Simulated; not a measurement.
# LiCoO2, PBE +U: a self-consistent calculation at fixed positions

Program: an electronic-structure code (development build), plane waves with its own PAW datasets. The cell is strained, with displaced atoms. It was generated, and needn't be a real material.

## Input

Lengths are in Å, energies in eV and positions fractional. Keys for the starting density, mixing and convergence are left out.

```yaml
crystal:
  lattice:
    - [1.440296, 2.555528, 0.014528]
    - [-1.365792, 2.512512, 0.061358]
    - [-0.102756, -1.616446, 4.698247]
  atoms:
    - { symbol: Li, position: [0.983972, 0.007828, 0.999703] }
    - { symbol: Co, position: [0.503291, 0.492063, 0.504964] }
    - { symbol: O, position: [0.242391, 0.231707, 0.721698] }
    - { symbol: O, position: [0.760569, 0.752524, 0.285104] }
kpoints:
  mp_grid: { grid: [7, 7, 4], shift: [0.0, 0.0, 0.0] }
magnetization:
  spin_polarized: true
scf:
  occupations: { method: fermi_dirac, width: 0.0111 }
hamiltonian:
  pseudopotentials: { kind: paw }
  xc: pbe
  hubbard:
    projectors: all-electron-ortho-atomic
    sites: [{ species: Co, l: d, u_eff: 3.1 }]
    double_counting: amf
basis:
  ecutwfc: 420
```

## Result

- Free energy: -6468.1327 eV per cell, -1617.0332 eV per atom (its zero depends on the PAW datasets)
- Energy extrapolated to zero smearing: -6468.1327 eV per cell
- Valence electrons: 32
- k-points at the start of the run: 99
- Spin: collinear, with every site's spin moment under 0.01 μB

Electrons near each atom are the smooth valence density's integral over a sphere (radii in Å: Li 1.40, Co 1.39, O 0.95). The spheres may overlap, only waves up to 11 Å⁻¹ are summed, and the values aren't ionic charges.

| Atom | Electrons |
|---|---|
| Li 1 | 3.29 |
| Co 2 | 17.57 |
| O 3 | 5.72 |
| O 4 | 5.71 |

Eigenvalues of the Hubbard occupation matrices (spin up; spin down):

- Co 2 3d: 0.33 0.34 0.99 0.99 0.99; 0.33 0.34 0.99 0.99 0.99

Long-wave Fourier components of the smooth valence density, as its integral over the cell times exp(-iG·r), in electrons:

| h k l | d, Å | Re | Im |
|---|---|---|---|
| 0 0 1 | 4.720 | -14.5 | 0.51 |
| 1 1 -1 | 2.479 | -8.92 | -0.56 |
| 1 0 0 | 2.442 | -8.99 | 0.39 |
| 1 1 0 | 2.408 | 5.16 | 0.10 |
| 0 1 0 | 2.405 | -8.80 | -0.61 |
| 0 0 2 | 2.360 | 5.66 | -0.38 |
| 1 0 -1 | 2.356 | 5.16 | 0.19 |
| 0 1 -1 | 2.261 | 5.12 | 0.27 |
| 0 1 1 | 2.041 | 17.2 | 0.28 |
| 1 1 -2 | 2.030 | 17.0 | 1.44 |
| 1 0 1 | 2.020 | 17.0 | -0.53 |
| 1 1 1 | 1.918 | -6.00 | 0.13 |
| 1 0 -2 | 1.882 | -5.79 | -0.17 |
| 0 1 -2 | 1.802 | -5.56 | -0.89 |

This state isn't known to be the ground state.
